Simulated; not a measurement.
# Hf2, r2SCAN: a self-consistent calculation at fixed positions

Program: an electronic-structure code (development build), plane waves with its own PAW datasets. The system is an isolated atom, molecule or cluster in a periodic box.

## Input

Lengths are in Å, energies in eV and positions fractional. Keys for the starting density, mixing and convergence are left out.

```yaml
crystal:
  lattice:
    - [12.282497, 0.0, 0.0]
    - [0.0, 11.553445, 0.0]
    - [0.0, 0.0, 9.325387]
  atoms:
    - { symbol: Hf, position: [0.124312, 0.462214, 0.272351] }
    - { symbol: Hf, position: [0.917387, 0.688127, 0.234343] }
kpoints:
  mp_grid: { grid: [1, 1, 1], shift: [0.0, 0.0, 0.0] }
magnetization:
  spin_polarized: false
scf:
  occupations: { method: methfessel_paxton, width: 0.1117 }
  lower_state_search: "off"
hamiltonian:
  pseudopotentials: { kind: paw }
  xc: r2scan
basis:
  ecutwfc: 500
```

## Result

- Free energy: -31452.6791 eV per cell, -15726.3395 eV per atom (its zero depends on the PAW datasets)
- Energy extrapolated to zero smearing: -31452.6809 eV per cell
- Valence electrons: 52
- k-points at the start of the run: 1
- Spin: not polarised

Electrons near each atom are the smooth valence density's integral over a sphere (radii in Å: Hf 1.40). The spheres may overlap, only waves up to 11 Å⁻¹ are summed, and the values aren't ionic charges.

| Atom | Electrons |
|---|---|
| Hf 1 | 23.58 |
| Hf 2 | 23.58 |

Long-wave Fourier components of the smooth valence density, as its integral over the cell times exp(-iG·r), in electrons:

| h k l | d, Å | Re | Im |
|---|---|---|---|
| 1 0 0 | 12.283 | 39.8 | -5.24 |
| 0 1 0 | 11.553 | -33.9 | 17.3 |
| 0 0 1 | 9.325 | -1.03 | -48.8 |
| 1 1 0 | 8.415 | -40.0 | 27.6 |
| 1 -1 0 | 8.415 | -9.84 | -3.50 |
| 1 0 1 | 7.427 | -5.20 | -34.0 |
| 1 0 -1 | 7.427 | 4.53 | 41.0 |
| 0 1 1 | 7.256 | 18.7 | 34.9 |
| 0 1 -1 | 7.256 | -14.0 | -29.0 |
| 1 1 1 | 6.248 | 27.0 | 37.5 |
| 1 1 -1 | 6.248 | -25.1 | -38.1 |
| 1 -1 1 | 6.248 | -1.41 | 4.26 |
| 1 -1 -1 | 6.248 | 5.38 | -14.2 |
| 2 0 0 | 6.141 | 12.1 | -3.23 |

This state isn't known to be the ground state.
